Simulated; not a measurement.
# Sn2S2Ni3, r2SCAN +U: a self-consistent calculation at fixed positions

Program: an electronic-structure code (development build), plane waves with its own PAW datasets. The cell matches entry 1524229 of the Crystallography Open Database, at 0.999 times its volume per atom.

## Input

Lengths are in Å, energies in eV and positions fractional. Keys for the starting density, mixing and convergence are left out.

```yaml
crystal:
  lattice:
    - [5.40183481, 0.0, 0.0]
    - [2.64520973, 4.70985217, 0.0]
    - [2.64520973, 1.54820944, 4.44811708]
  atoms:
    - { symbol: Sn, position: [0.5, 0.5, 0.5], spin: 0.0 }
    - { symbol: S, position: [0.215, 0.215, 0.215], spin: 0.0 }
    - { symbol: S, position: [0.785, 0.785, 0.785], spin: 0.0 }
    - { symbol: Sn, position: [0.0, 0.0, 0.0], spin: 0.0 }
    - { symbol: Ni, position: [0.0, 0.5, 0.5], spin: 2.0 }
    - { symbol: Ni, position: [0.5, 0.0, 0.5], spin: -2.0 }
    - { symbol: Ni, position: [0.5, 0.5, 0.0], spin: 2.0 }
kpoints:
  mp_grid: { grid: [4, 4, 4], shift: [0.5, 0.5, 0.5] }
magnetization:
  spin_polarized: true
scf:
  occupations: { method: methfessel_paxton, width: 0.0165 }
hamiltonian:
  pseudopotentials: { kind: paw }
  xc: r2scan
  hubbard:
    projectors: all-electron-ortho-atomic
    sites: [{ species: Ni, l: d, u: 2.5, j: 0.75 }]
basis:
  ecutwfc: 500
```

## Result

- Free energy: -31425.0347 eV per cell, -4489.2907 eV per atom (its zero depends on the PAW datasets)
- Energy extrapolated to zero smearing: -31425.0347 eV per cell
- Valence electrons: 94
- k-points at the start of the run: 20
- Spin: collinear
- Total spin moment of the cell: about 0.4 μB

Electrons near each atom are the smooth valence density's integral over a sphere (radii in Å: Sn 1.40, S 1.32, Ni 1.38). The spheres may overlap, only waves up to 11 Å⁻¹ are summed, and the values aren't ionic charges. The spin moments are the program's own, from other spheres that don't overlap.

| Atom | Electrons | Spin moment, μB |
|---|---|---|
| Sn 1 | 12.24 | 0.01 |
| S 2 | 5.53 | 0.01 |
| S 3 | 5.53 | 0.01 |
| Sn 4 | 12.22 | 0.00 |
| Ni 5 | 18.02 | 0.34 |
| Ni 6 | 18.03 | -0.26 |
| Ni 7 | 18.02 | 0.34 |

Long-wave Fourier components of the smooth valence density, as its integral over the cell times exp(-iG·r), in electrons:

| h k l | d, Å | Re | Im |
|---|---|---|---|
| 0 1 0 | 4.448 | -13.9 | 0.00 |
| 0 0 1 | 4.448 | -13.9 | 0.00 |
| 1 0 0 | 4.448 | -13.9 | 0.00 |
| 1 1 1 | 4.388 | 42.0 | 0.00 |
| 1 0 1 | 3.839 | -2.14 | 0.00 |
| 1 1 0 | 3.839 | -2.17 | 0.00 |
| 0 1 1 | 3.839 | -2.17 | 0.00 |
| 0 1 -1 | 2.729 | 6.16 | 0.00 |
| 1 -1 0 | 2.729 | 6.16 | 0.00 |
| 1 0 -1 | 2.729 | 6.18 | 0.00 |
| 1 2 1 | 2.701 | 4.48 | 0.00 |
| 1 1 2 | 2.701 | 4.47 | 0.00 |
| 2 1 1 | 2.701 | 4.47 | 0.00 |
| 1 -1 1 | 2.326 | 35.9 | 0.00 |

This state isn't known to be the ground state.
